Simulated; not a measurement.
# Lu2Se2, a composed functional: a self-consistent calculation at fixed positions

Program: an electronic-structure code (development build), plane waves with its own PAW datasets. The cell is a crystal's, with a point defect. It was generated, and needn't be a real material.

## Input

Lengths are in Å, energies in eV and positions fractional. Keys for the starting density, mixing and convergence are left out.

```yaml
crystal:
  lattice:
    - [-5.972252, 3.083536, 3.062911]
    - [2.852033, -0.100555, 2.89528]
    - [2.859868, 2.93941, -0.10839]
  atoms:
    - { symbol: Lu, position: [0.992024, 0.981249, 0.021232] }
    - { symbol: Se, position: [0.505338, 0.499722, 0.511481] }
    - { symbol: Lu, position: [0.244536, 0.764463, 0.73184] }
    - { symbol: Se, position: [0.733951, 0.253224, 0.23494] }
kpoints:
  mp_grid: { grid: [3, 5, 5], shift: [0.5, 0.0, 0.5] }
magnetization:
  spin_polarized: false
scf:
  occupations: { method: fermi_dirac }
  lower_state_search: "off"
hamiltonian:
  pseudopotentials: { kind: paw }
  xc: { exchange: { rpbe: 0.82, rpw86: 0.18 }, correlation: pbe }
basis:
  ecutwfc: 420
```

## Result

- Free energy: -40470.3170 eV per cell, -10117.5793 eV per atom (its zero depends on the PAW datasets)
- Energy extrapolated to zero smearing: -40470.2219 eV per cell
- Valence electrons: 82
- k-points at the start of the run: 38
- Spin: not polarised

Electrons near each atom are the smooth valence density's integral over a sphere (radii in Å: Lu 1.40, Se 1.40). The spheres may overlap, only waves up to 11 Å⁻¹ are summed, and the values aren't ionic charges.

| Atom | Electrons |
|---|---|
| Lu 1 | 22.92 |
| Se 2 | 14.90 |
| Lu 3 | 22.91 |
| Se 4 | 14.90 |

Long-wave Fourier components of the smooth valence density, as its integral over the cell times exp(-iG·r), in electrons:

| h k l | d, Å | Re | Im |
|---|---|---|---|
| 1 0 0 | 6.979 | 7.42 | -6.56 |
| 0 0 1 | 3.603 | 5.56 | 4.99 |
| 0 1 0 | 3.563 | 8.01 | 8.79 |
| 2 0 0 | 3.490 | 0.15 | -2.40 |
| 1 0 -1 | 3.454 | -0.26 | 5.29 |
| 1 -1 -1 | 3.441 | 6.65 | 7.35 |
| 1 -1 0 | 3.440 | 0.18 | -5.39 |
| 0 1 1 | 3.288 | 0.01 | -2.35 |
| 1 0 1 | 2.998 | 55.5 | 2.07 |
| 1 1 0 | 2.961 | 55.2 | 2.40 |
| 2 -1 -1 | 2.917 | 54.7 | 4.09 |
| 2 -1 0 | 2.760 | 5.66 | 6.41 |
| 2 0 -1 | 2.756 | 7.34 | 9.71 |
| 1 1 1 | 2.658 | 6.76 | 7.60 |

This state isn't known to be the ground state.
